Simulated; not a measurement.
# O2AgCu, PBE: a self-consistent calculation at fixed positions

Program: an electronic-structure code (development build), plane waves with its own PAW datasets. The cell matches entry 1509289 of the Crystallography Open Database, at 1.034 times its volume per atom.

## Input

Lengths are in Å, energies in eV and positions fractional. Keys for the starting density, mixing and convergence are left out.

```yaml
crystal:
  lattice:
    - [3.07156237, 1.42000862, 0.0]
    - [3.07156237, -1.42000862, 0.0]
    - [1.83368573, 0.0, -5.64786083]
  atoms:
    - { symbol: O, position: [0.1457, 0.1457, 0.301] }
    - { symbol: O, position: [0.8543, 0.8543, 0.699] }
    - { symbol: Ag, position: [0.0, 0.0, 0.0] }
    - { symbol: Cu, position: [0.5, 0.5, 0.5] }
kpoints:
  mp_grid: { grid: [7, 7, 3], shift: [0.0, 0.0, 0.0] }
magnetization:
  spin_polarized: false
scf:
  occupations: { method: gaussian, width: 0.0109 }
  lower_state_search: "off"
hamiltonian:
  pseudopotentials: { kind: paw }
  xc: pbe
basis:
  ecutwfc: 420
```

## Result

- Free energy: -15346.9642 eV per cell, -3836.7410 eV per atom (its zero depends on the PAW datasets)
- Energy extrapolated to zero smearing: -15346.9642 eV per cell
- Valence electrons: 50
- k-points at the start of the run: 44
- Spin: not polarised

Electrons near each atom are the smooth valence density's integral over a sphere (radii in Å: O 0.95, Ag 1.40, Cu 1.40). The spheres may overlap, only waves up to 11 Å⁻¹ are summed, and the values aren't ionic charges.

| Atom | Electrons |
|---|---|
| O 1 | 5.58 |
| O 2 | 5.58 |
| Ag 3 | 17.93 |
| Cu 4 | 19.37 |

Long-wave Fourier components of the smooth valence density, as its integral over the cell times exp(-iG·r), in electrons:

| h k l | d, Å | Re | Im |
|---|---|---|---|
| 0 0 1 | 5.648 | -4.12 | 0.00 |
| 1 1 1 | 3.000 | -9.07 | 0.00 |
| 1 1 0 | 2.921 | 24.3 | 0.00 |
| 0 0 2 | 2.824 | 19.3 | 0.00 |
| 0 1 0 | 2.554 | 2.48 | 0.00 |
| 1 0 0 | 2.554 | 2.48 | 0.00 |
| 0 1 1 | 2.455 | 16.6 | 0.00 |
| 1 0 1 | 2.455 | 16.6 | 0.00 |
| 1 1 2 | 2.442 | 29.5 | 0.00 |
| 1 1 -1 | 2.319 | 4.57 | 0.00 |
| 0 1 -1 | 2.218 | 25.7 | 0.00 |
| 1 0 -1 | 2.218 | 25.7 | 0.00 |
| 0 1 2 | 2.036 | -2.94 | 0.00 |
| 1 0 2 | 2.036 | -2.94 | 0.00 |

This state isn't known to be the ground state.
